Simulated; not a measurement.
# Co3Ti3Ge3, PBE: a self-consistent calculation at fixed positions

Program: an electronic-structure code (development build), plane waves with its own PAW datasets. The cell is a known structure type with other elements put in, then strained and with its atoms displaced. It was generated, and needn't be a real material.

## Input

Lengths are in Å, energies in eV and positions fractional. Keys for the starting density, mixing and convergence are left out.

```yaml
crystal:
  lattice:
    - [6.447445, -0.030309, -0.020511]
    - [-3.249971, 5.563069, -0.047927]
    - [-0.011493, -0.037644, 3.5845]
  atoms:
    - { symbol: Co, position: [0.280131, 0.023316, 0.495948] }
    - { symbol: Co, position: [0.729317, 0.738004, 0.493711] }
    - { symbol: Co, position: [0.00022, 0.259036, 0.50219] }
    - { symbol: Ti, position: [0.611827, 0.004126, 0.99687] }
    - { symbol: Ti, position: [0.412725, 0.416337, 0.018222] }
    - { symbol: Ti, position: [0.992902, 0.549145, 0.995543] }
    - { symbol: Ge, position: [0.338064, 0.666702, 0.53534] }
    - { symbol: Ge, position: [0.669213, 0.346169, 0.516975] }
    - { symbol: Ge, position: [0.969361, 0.979175, 0.994143] }
kpoints:
  mp_grid: { grid: [3, 3, 5], shift: [0.0, 0.0, 0.5] }
magnetization:
  spin_polarized: false
scf:
  occupations: { method: gaussian, width: 0.073 }
  lower_state_search: "off"
hamiltonian:
  pseudopotentials: { kind: paw }
  xc: pbe
basis:
  ecutwfc: 420
```

## Result

- Free energy: -35766.6146 eV per cell, -3974.0683 eV per atom (its zero depends on the PAW datasets)
- Energy extrapolated to zero smearing: -35766.5967 eV per cell
- Valence electrons: 129
- k-points at the start of the run: 23
- Spin: not polarised

Electrons near each atom are the smooth valence density's integral over a sphere (radii in Å: Co 1.39, Ti 1.40, Ge 1.40). The spheres may overlap, only waves up to 11 Å⁻¹ are summed, and the values aren't ionic charges.

| Atom | Electrons |
|---|---|
| Co 1 | 16.74 |
| Co 2 | 17.04 |
| Co 3 | 16.95 |
| Ti 4 | 10.97 |
| Ti 5 | 10.93 |
| Ti 6 | 11.03 |
| Ge 7 | 13.50 |
| Ge 8 | 13.59 |
| Ge 9 | 13.43 |

Long-wave Fourier components of the smooth valence density, as the integral over the cell of the density times exp(-iG·r), in electrons:

| h k l | d, Å | Re | Im |
|---|---|---|---|
| 1 -1 0 | 5.597 | 7.61 | 4.48 |
| 1 0 0 | 5.551 | 3.87 | 4.51 |
| 0 1 0 | 5.547 | 3.98 | -2.41 |
| 0 0 1 | 3.584 | -26.6 | 2.63 |
| 2 -1 0 | 3.224 | 1.88 | 16.8 |
| 1 -2 0 | 3.221 | 11.5 | -14.1 |
| 1 1 0 | 3.195 | 2.24 | -12.3 |
| 0 1 -1 | 3.039 | 4.04 | 2.19 |
| 1 0 -1 | 3.033 | 5.66 | 2.83 |
| 1 -1 1 | 3.025 | 0.31 | -0.31 |
| 1 -1 -1 | 3.011 | 3.23 | 5.26 |
| 1 0 1 | 2.989 | 6.60 | 2.48 |
| 0 1 1 | 2.982 | 2.19 | 0.33 |
| 2 -2 0 | 2.799 | -0.19 | -0.13 |

This state isn't known to be the ground state. Spin polarisation was switched off, and a magnetic state may lie much lower.
